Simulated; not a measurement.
# Rb3Au3Bi2, a composed functional: a self-consistent calculation at fixed positions

Program: an electronic-structure code (development build), plane waves with its own PAW datasets. The cell is a known structure type with other elements put in, at an estimated volume. It was generated, and needn't be a real material.

## Input

Lengths are in Å, energies in eV and positions fractional. Keys for the starting density, mixing and convergence are left out.

```yaml
crystal:
  lattice:
    - [3.292261, 5.702362, 0.0]
    - [-3.292261, 5.702362, 0.0]
    - [-3.292261, 1.900784, 7.388809]
  atoms:
    - { symbol: Rb, position: [0.5, 0.0, 0.5] }
    - { symbol: Rb, position: [0.0813, 0.8374, 0.2439] }
    - { symbol: Rb, position: [0.9187, 0.1626, 0.7561] }
    - { symbol: Au, position: [0.5, 0.5, 0.0] }
    - { symbol: Au, position: [0.0, 0.5, 0.0] }
    - { symbol: Au, position: [0.5, 0.0, 0.0] }
    - { symbol: Bi, position: [0.2471, 0.5058, 0.7413] }
    - { symbol: Bi, position: [0.7529, 0.4942, 0.2587] }
kpoints:
  mp_grid: { grid: [2, 2, 2], shift: [0, 0, 0] }
magnetization:
  spin_polarized: false
scf:
  occupations: { method: fermi_dirac, width: 0.0102 }
hamiltonian:
  pseudopotentials: { kind: paw }
  xc: { preset: r2scan0, exx: 0.377 }
basis:
  ecutwfc: 500
```

## Result

The hybrid ran on the mesh above. Its free energy and density were then corrected to a 3×4×3 mesh, by adding the change that an r2SCAN run showed between the two meshes.

- Free energy: -74128.5628 eV per cell, -9266.0703 eV per atom (its zero depends on the PAW datasets)
- Valence electrons: 114
- k-points at the start of the run: 4
- Spin: not polarised

Electrons near each atom are the smooth valence density's integral over a sphere (radii in Å: Rb 1.40, Au 1.40, Bi 1.40). The spheres may overlap, only waves up to 11 Å⁻¹ are summed, and the values aren't ionic charges.

| Atom | Electrons |
|---|---|
| Rb 1 | 7.44 |
| Rb 2 | 7.47 |
| Rb 3 | 7.47 |
| Au 4 | 17.88 |
| Au 5 | 17.88 |
| Au 6 | 17.88 |
| Bi 7 | 13.04 |
| Bi 8 | 13.04 |

Long-wave Fourier components of the smooth valence density, as its integral over the cell times exp(-iG·r), in electrons:

| h k l | d, Å | Re | Im |
|---|---|---|---|
| 0 0 1 | 7.389 | 44.1 | 0.00 |
| 1 0 0 | 5.523 | -10.9 | 0.00 |
| 1 1 0 | 5.523 | -10.9 | 0.00 |
| 0 1 1 | 5.523 | -10.9 | 0.00 |
| 1 0 -1 | 5.071 | -26.3 | 0.00 |
| 0 1 0 | 5.071 | -26.3 | 0.00 |
| 1 1 1 | 5.071 | -26.3 | 0.00 |
| 1 0 1 | 3.974 | 6.50 | 0.00 |
| 1 1 -1 | 3.974 | 6.50 | 0.00 |
| 0 1 2 | 3.974 | 6.50 | 0.00 |
| 0 0 2 | 3.694 | 16.7 | 0.00 |
| 0 1 -1 | 3.500 | -24.6 | 0.00 |
| 1 0 -2 | 3.500 | -24.6 | 0.00 |
| 1 1 2 | 3.500 | -24.6 | 0.00 |

This state isn't known to be the ground state.
